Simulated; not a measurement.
# Sr4Pd4Sb2, r2SCAN: a self-consistent calculation at fixed positions

Program: an electronic-structure code (development build), plane waves with its own PAW datasets. The cell is a known structure type with other elements put in, then strained and with its atoms displaced. It was generated, and needn't be a real material.

## Input

Lengths are in Å, energies in eV and positions fractional. Keys for the starting density, mixing and convergence are left out.

```yaml
crystal:
  lattice:
    - [-0.157856, 5.991964, -0.035232]
    - [5.543968, -3.133135, -0.0349]
    - [2.128184, -0.004267, -8.0505]
  atoms:
    - { symbol: Sr, position: [0.523448, 0.710554, 0.623263] }
    - { symbol: Sr, position: [0.789342, 0.310537, 0.83378] }
    - { symbol: Sr, position: [0.542731, 0.295516, 0.335663] }
    - { symbol: Sr, position: [0.213637, 0.698726, 0.132359] }
    - { symbol: Pd, position: [0.234664, 0.255744, 0.000728] }
    - { symbol: Pd, position: [0.014225, 0.723906, 0.506336] }
    - { symbol: Pd, position: [0.713936, 0.730482, 0.998538] }
    - { symbol: Pd, position: [0.989296, 0.273646, 0.484996] }
    - { symbol: Sb, position: [0.115901, 0.039015, 0.728708] }
    - { symbol: Sb, position: [0.871938, 0.033816, 0.2216] }
kpoints:
  mp_grid: { grid: [4, 4, 3], shift: [0.5, 0.0, 0.5] }
magnetization:
  spin_polarized: false
scf:
  occupations: { method: fermi_dirac }
  lower_state_search: "off"
hamiltonian:
  pseudopotentials: { kind: paw }
  xc: r2scan
basis:
  ecutwfc: 500
```

## Result

- Free energy: -55169.4187 eV per cell, -5516.9419 eV per atom (its zero depends on the PAW datasets)
- Energy extrapolated to zero smearing: -55169.3296 eV per cell
- Valence electrons: 142
- k-points at the start of the run: 24
- Spin: not polarised

Electrons near each atom are the smooth valence density's integral over a sphere (radii in Å: Sr 1.40, Pd 1.40, Sb 1.40). The spheres may overlap, only waves up to 11 Å⁻¹ are summed, and the values aren't ionic charges.

| Atom | Electrons |
|---|---|
| Sr 1 | 8.05 |
| Sr 2 | 8.04 |
| Sr 3 | 8.04 |
| Sr 4 | 8.03 |
| Pd 5 | 17.43 |
| Pd 6 | 17.27 |
| Pd 7 | 17.28 |
| Pd 8 | 17.38 |
| Sb 9 | 13.20 |
| Sb 10 | 13.28 |

Long-wave Fourier components of the smooth valence density, as its integral over the cell times exp(-iG·r), in electrons:

| h k l | d, Å | Re | Im |
|---|---|---|---|
| 0 0 1 | 8.029 | 0.22 | -1.04 |
| 1 -1 0 | 5.326 | 29.6 | 7.78 |
| 0 1 0 | 5.264 | 7.72 | -5.54 |
| 1 0 0 | 5.089 | 35.7 | 3.00 |
| 0 1 1 | 5.060 | 0.45 | -0.45 |
| 1 -1 -1 | 4.713 | 18.4 | -0.45 |
| 1 0 1 | 4.597 | -15.1 | 0.84 |
| 1 -1 1 | 4.206 | 34.0 | 9.89 |
| 1 0 -1 | 4.052 | -26.9 | -1.11 |
| 0 0 2 | 4.015 | 28.8 | -6.64 |
| 0 1 -1 | 3.949 | 3.79 | -0.36 |
| 0 1 2 | 3.700 | -1.56 | 2.94 |
| 1 -1 -2 | 3.414 | 0.29 | 7.98 |
| 1 0 2 | 3.389 | 1.80 | -5.87 |

This state isn't known to be the ground state.
